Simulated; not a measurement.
# Ge3S, r2SCAN: a self-consistent calculation at fixed positions

Program: an electronic-structure code (development build), plane waves with its own PAW datasets. The cell is a known structure type with other elements put in, then strained and with its atoms displaced. It was generated, and needn't be a real material.

## Input

Lengths are in Å, energies in eV and positions fractional. Keys for the starting density, mixing and convergence are left out.

```yaml
crystal:
  lattice:
    - [4.207438, -0.005507, 0.017178]
    - [-0.005507, 4.212376, 0.008825]
    - [0.017178, 0.008825, 4.337773]
  atoms:
    - { symbol: Ge, position: [0.045274, 0.543679, 0.523289] }
    - { symbol: Ge, position: [0.51866, 0.041501, 0.502579] }
    - { symbol: Ge, position: [0.370901, 0.563441, 0.999083] }
    - { symbol: S, position: [0.090052, 0.070294, 0.012717] }
kpoints:
  mp_grid: { grid: [4, 4, 4], shift: [0.0, 0.0, 0.0] }
magnetization:
  spin_polarized: false
scf:
  occupations: { method: fermi_dirac }
  lower_state_search: "off"
hamiltonian:
  pseudopotentials: { kind: paw }
  xc: r2scan
basis:
  ecutwfc: 500
```

## Result

- Free energy: -13811.9870 eV per cell, -3452.9968 eV per atom (its zero depends on the PAW datasets)
- Energy extrapolated to zero smearing: -13811.9483 eV per cell
- Valence electrons: 48
- k-points at the start of the run: 36
- Spin: not polarised

Electrons near each atom are the smooth valence density's integral over a sphere (radii in Å: Ge 1.40, S 1.32). The spheres may overlap, only waves up to 11 Å⁻¹ are summed, and the values aren't ionic charges.

| Atom | Electrons |
|---|---|
| Ge 1 | 12.82 |
| Ge 2 | 12.60 |
| Ge 3 | 13.04 |
| S 4 | 5.34 |

Long-wave Fourier components of the smooth valence density, as its integral over the cell times exp(-iG·r), in electrons:

| h k l | d, Å | Re | Im |
|---|---|---|---|
| 0 0 1 | 4.338 | -7.24 | 1.59 |
| 0 1 0 | 4.212 | -6.91 | 2.89 |
| 1 0 0 | 4.207 | -4.81 | -12.1 |
| 1 0 1 | 3.032 | -3.70 | -5.88 |
| 0 1 1 | 3.028 | -7.08 | 1.06 |
| 0 1 -1 | 3.016 | -6.16 | 3.97 |
| 1 0 -1 | 3.008 | -4.34 | -7.80 |
| 1 -1 0 | 2.981 | -13.0 | 7.41 |
| 1 1 0 | 2.973 | -6.77 | 10.2 |
| 1 1 1 | 2.462 | 22.8 | -6.84 |
| 1 -1 1 | 2.460 | 21.4 | 7.36 |
| 1 -1 -1 | 2.453 | 21.5 | 10.3 |
| 1 1 -1 | 2.442 | 24.4 | -4.40 |
| 0 0 2 | 2.169 | 24.1 | -2.58 |

This state isn't known to be the ground state.
